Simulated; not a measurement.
# KCrO6Cs2, a composed functional: a self-consistent calculation at fixed positions

Program: an electronic-structure code (development build), plane waves with its own PAW datasets. The cell is a known structure type with other elements put in, at an estimated volume. It was generated, and needn't be a real material.

## Input

Lengths are in Å, energies in eV and positions fractional. Keys for the starting density, mixing and convergence are left out.

```yaml
crystal:
  lattice:
    - [0.0, 4.366291, 4.366291]
    - [4.366291, 0.0, 4.366291]
    - [4.366291, 4.366291, 0.0]
  atoms:
    - { symbol: K, position: [0.5, 0.5, 0.5] }
    - { symbol: Cr, position: [0.0, 0.0, 0.0] }
    - { symbol: O, position: [0.785, 0.215, 0.215] }
    - { symbol: O, position: [0.215, 0.785, 0.215] }
    - { symbol: O, position: [0.215, 0.785, 0.785] }
    - { symbol: O, position: [0.785, 0.215, 0.785] }
    - { symbol: O, position: [0.215, 0.215, 0.785] }
    - { symbol: O, position: [0.785, 0.785, 0.215] }
    - { symbol: Cs, position: [0.25, 0.25, 0.25] }
    - { symbol: Cs, position: [0.75, 0.75, 0.75] }
kpoints:
  mp_grid: { grid: [2, 2, 2], shift: [0, 0, 0] }
magnetization:
  spin_polarized: false
scf:
  occupations: { method: fermi_dirac }
hamiltonian:
  pseudopotentials: { kind: paw }
  xc:
    exchange: pbe
    correlation: pbe
    exx: [{ coeff: 0.394, omega: 0.996 }, { coeff: 0.053 }]
basis:
  ecutwfc: 420
```

## Result

The hybrid ran on the mesh above. Its free energy and density were then corrected to a 4×4×4 mesh, by adding the change that a PBE run showed between the two meshes.

- Free energy: -19662.6277 eV per cell, -1966.2628 eV per atom (its zero depends on the PAW datasets)
- Valence electrons: 77
- k-points at the start of the run: 3
- Spin: not polarised

Electrons near each atom are the smooth valence density's integral over a sphere (radii in Å: K 1.40, Cr 1.40, O 0.95, Cs 1.40). The spheres may overlap, only waves up to 11 Å⁻¹ are summed, and the values aren't ionic charges.

| Atom | Electrons |
|---|---|
| K 1 | 8.01 |
| Cr 2 | 14.95 |
| O 3 | 5.49 |
| O 4 | 5.49 |
| O 5 | 5.49 |
| O 6 | 5.49 |
| O 7 | 5.49 |
| O 8 | 5.49 |
| Cs 9 | 6.72 |
| Cs 10 | 6.72 |

Long-wave Fourier components of the smooth valence density, as its integral over the cell times exp(-iG·r), in electrons:

| h k l | d, Å | Re | Im |
|---|---|---|---|
| 0 0 1 | 5.042 | 11.7 | 0.00 |
| 0 1 0 | 5.042 | 11.7 | 0.00 |
| 1 0 0 | 5.042 | 11.7 | 0.00 |
| 1 1 1 | 5.042 | 11.7 | 0.00 |
| 0 1 1 | 4.366 | 18.8 | 0.00 |
| 1 0 1 | 4.366 | 18.8 | 0.00 |
| 1 1 0 | 4.366 | 18.8 | 0.00 |
| 0 1 -1 | 3.087 | 13.5 | 0.00 |
| 1 0 -1 | 3.087 | 13.5 | 0.00 |
| 1 1 2 | 3.087 | 13.5 | 0.00 |
| 1 2 1 | 3.087 | 13.5 | 0.00 |
| 1 -1 0 | 3.087 | 13.5 | 0.00 |
| 2 1 1 | 3.087 | 13.5 | 0.00 |
| 0 1 2 | 2.633 | 2.37 | 0.00 |

This state isn't known to be the ground state.
